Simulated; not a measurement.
# CuCd2P2O8, a composed functional +U: a self-consistent calculation at fixed positions

Program: an electronic-structure code (development build), plane waves with its own PAW datasets. The cell is a slab in vacuum. It was generated, and needn't be a real material.

## Input

Lengths are in Å, energies in eV and positions fractional. Keys for the starting density, mixing and convergence are left out.

```yaml
crystal:
  lattice:
    - [5.081011, 0.0, 0.0]
    - [0.366783, -6.669798, 0.0]
    - [0.0, 0.0, 21.52895302]
  atoms:
    - { symbol: Cu, position: [0.039776, 0.024878, 0.39481716] }
    - { symbol: Cd, position: [0.415061, 0.421026, 0.47111442] }
    - { symbol: Cd, position: [0.040073, 0.844273, 0.57383722] }
    - { symbol: P, position: [0.536797, 0.857981, 0.47311341] }
    - { symbol: P, position: [0.971459, 0.326984, 0.56008602] }
    - { symbol: O, position: [0.010016, 0.436965, 0.49103807] }
    - { symbol: O, position: [0.492782, 0.827361, 0.54740212] }
    - { symbol: O, position: [0.615323, 0.2838, 0.56192308] }
    - { symbol: O, position: [0.883716, 0.924758, 0.47209876] }
    - { symbol: O, position: [0.350104, 0.041187, 0.45181297] }
    - { symbol: O, position: [0.067943, 0.15744, 0.58397174] }
    - { symbol: O, position: [0.447411, 0.71007, 0.43033704] }
    - { symbol: O, position: [0.996879, 0.533157, 0.60518285] }
kpoints:
  mp_grid: { grid: [4, 3, 1], shift: [0.0, 0.5, 0.0] }
magnetization:
  spin_polarized: false
scf:
  occupations: { method: fermi_dirac }
  lower_state_search: "off"
hamiltonian:
  pseudopotentials: { kind: paw }
  xc: { exchange: slater, correlation: lyp }
  hubbard:
    projectors: all-electron-ortho-atomic
    sites: [{ species: Cu, l: d, u_eff: 3.38 }]
efield:
  axis: 3
  dipole_correction: true
basis:
  ecutwfc: 420
```

## Result

- Free energy: -28443.0936 eV per cell, -2187.9303 eV per atom (its zero depends on the PAW datasets)
- Energy extrapolated to zero smearing: -28442.9704 eV per cell
- Valence electrons: 117
- k-points at the start of the run: 7
- Spin: not polarised

Electrons near each atom are the smooth valence density's integral over a sphere (radii in Å: Cu 1.40, Cd 1.40, P 1.39, O 0.95). The spheres may overlap, only waves up to 11 Å⁻¹ are summed, and the values aren't ionic charges.

| Atom | Electrons |
|---|---|
| Cu 1 | 18.31 |
| Cd 2 | 18.68 |
| Cd 3 | 18.57 |
| P 4 | 8.61 |
| P 5 | 8.70 |
| O 6 | 5.65 |
| O 7 | 5.65 |
| O 8 | 5.42 |
| O 9 | 5.54 |
| O 10 | 5.76 |
| O 11 | 6.08 |
| O 12 | 5.91 |
| O 13 | 5.58 |

Eigenvalues of the Hubbard occupation matrices (for one spin):

- Cu 1 3d: 0.94 0.99 1.00 1.00 1.00

Long-wave Fourier components of the smooth valence density, as the integral over the cell of the density times exp(-iG·r), in electrons:

| h k l | d, Å | Re | Im |
|---|---|---|---|
| 0 0 1 | 21.529 | -106 | -0.22 |
| 0 0 2 | 10.764 | 75.1 | 0.01 |
| 0 0 3 | 7.176 | -36.2 | 0.51 |
| 0 1 0 | 6.670 | 15.1 | 3.60 |
| 0 1 1 | 6.371 | -14.8 | -10.6 |
| 0 1 -1 | 6.371 | -7.79 | 4.62 |
| 0 1 2 | 5.670 | 7.32 | 11.7 |
| 0 1 -2 | 5.670 | -4.72 | -9.11 |
| 0 0 4 | 5.382 | 0.81 | -0.55 |
| 1 0 0 | 5.073 | 20.1 | -17.4 |
| 1 0 1 | 4.938 | -18.3 | 21.8 |
| 1 0 -1 | 4.938 | -10.3 | 9.35 |
| 0 1 3 | 4.886 | 3.97 | -4.82 |
| 0 1 -3 | 4.886 | 18.0 | 7.40 |

This state isn't known to be the ground state.
